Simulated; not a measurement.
# Zn3Ho2CrPt3, PBE: a self-consistent calculation at fixed positions

Program: an electronic-structure code (development build), plane waves with its own PAW datasets. The cell is a crystal's, with a point defect. It was generated, and needn't be a real material.

## Input

Lengths are in Å, energies in eV and positions fractional. Keys for the starting density, mixing and convergence are left out.

```yaml
crystal:
  lattice:
    - [3.466755, 6.027097, 0.301312]
    - [-3.404283, 5.991029, 0.139128]
    - [0.082376, 0.129157, 3.329879]
  atoms:
    - { symbol: Zn, position: [0.250935, 0.752047, 0.991034] }
    - { symbol: Zn, position: [0.765021, 0.985112, 0.012263] }
    - { symbol: Zn, position: [0.996276, 0.224628, 0.028825] }
    - { symbol: Ho, position: [0.585777, 0.426923, 0.4992] }
    - { symbol: Ho, position: [0.423778, 0.996954, 0.51562] }
    - { symbol: Cr, position: [0.016177, 0.571295, 0.507111] }
    - { symbol: Pt, position: [0.330443, 0.33077, 0.984923] }
    - { symbol: Pt, position: [0.681841, 0.649713, 0.003149] }
    - { symbol: Pt, position: [0.998543, 0.003204, 0.500584] }
kpoints:
  mp_grid: { grid: [3, 3, 5], shift: [0.0, 0.0, 0.5] }
magnetization:
  spin_polarized: false
scf:
  occupations: { method: fermi_dirac }
  lower_state_search: "off"
hamiltonian:
  pseudopotentials: { kind: paw }
  xc: pbe
basis:
  ecutwfc: 420
```

## Result

- Free energy: -73538.2125 eV per cell, -8170.9125 eV per atom (its zero depends on the PAW datasets)
- Energy extrapolated to zero smearing: -73537.5416 eV per cell
- Valence electrons: 146
- k-points at the start of the run: 23
- Spin: not polarised

Electrons near each atom are the smooth valence density's integral over a sphere (radii in Å: Zn 1.40, Ho 1.40, Cr 1.40, Pt 1.40). The spheres may overlap, only waves up to 11 Å⁻¹ are summed, and the values aren't ionic charges.

| Atom | Electrons |
|---|---|
| Zn 1 | 11.82 |
| Zn 2 | 11.82 |
| Zn 3 | 12.14 |
| Ho 4 | 19.52 |
| Ho 5 | 19.41 |
| Cr 6 | 13.25 |
| Pt 7 | 17.34 |
| Pt 8 | 17.40 |
| Pt 9 | 17.65 |

Long-wave Fourier components of the smooth valence density, as its integral over the cell times exp(-iG·r), in electrons:

| h k l | d, Å | Re | Im |
|---|---|---|---|
| 1 1 0 | 5.996 | 4.02 | -4.33 |
| 1 0 0 | 5.978 | -6.47 | 0.60 |
| 0 1 0 | 5.938 | 2.08 | -2.61 |
| 2 1 0 | 3.466 | 17.4 | 9.67 |
| 1 2 0 | 3.443 | 6.21 | -4.67 |
| 1 -1 0 | 3.432 | 15.3 | -6.72 |
| 0 0 1 | 3.320 | -0.70 | 0.95 |
| 1 0 1 | 3.005 | 5.68 | -2.00 |
| 1 1 1 | 3.002 | -7.21 | 0.82 |
| 2 2 0 | 2.998 | 17.6 | -3.19 |
| 2 0 0 | 2.989 | 13.2 | 0.51 |
| 0 2 0 | 2.969 | 21.1 | 1.53 |
| 0 1 -1 | 2.903 | -4.23 | 2.49 |
| 0 1 1 | 2.893 | -6.34 | 2.05 |

This state isn't known to be the ground state.
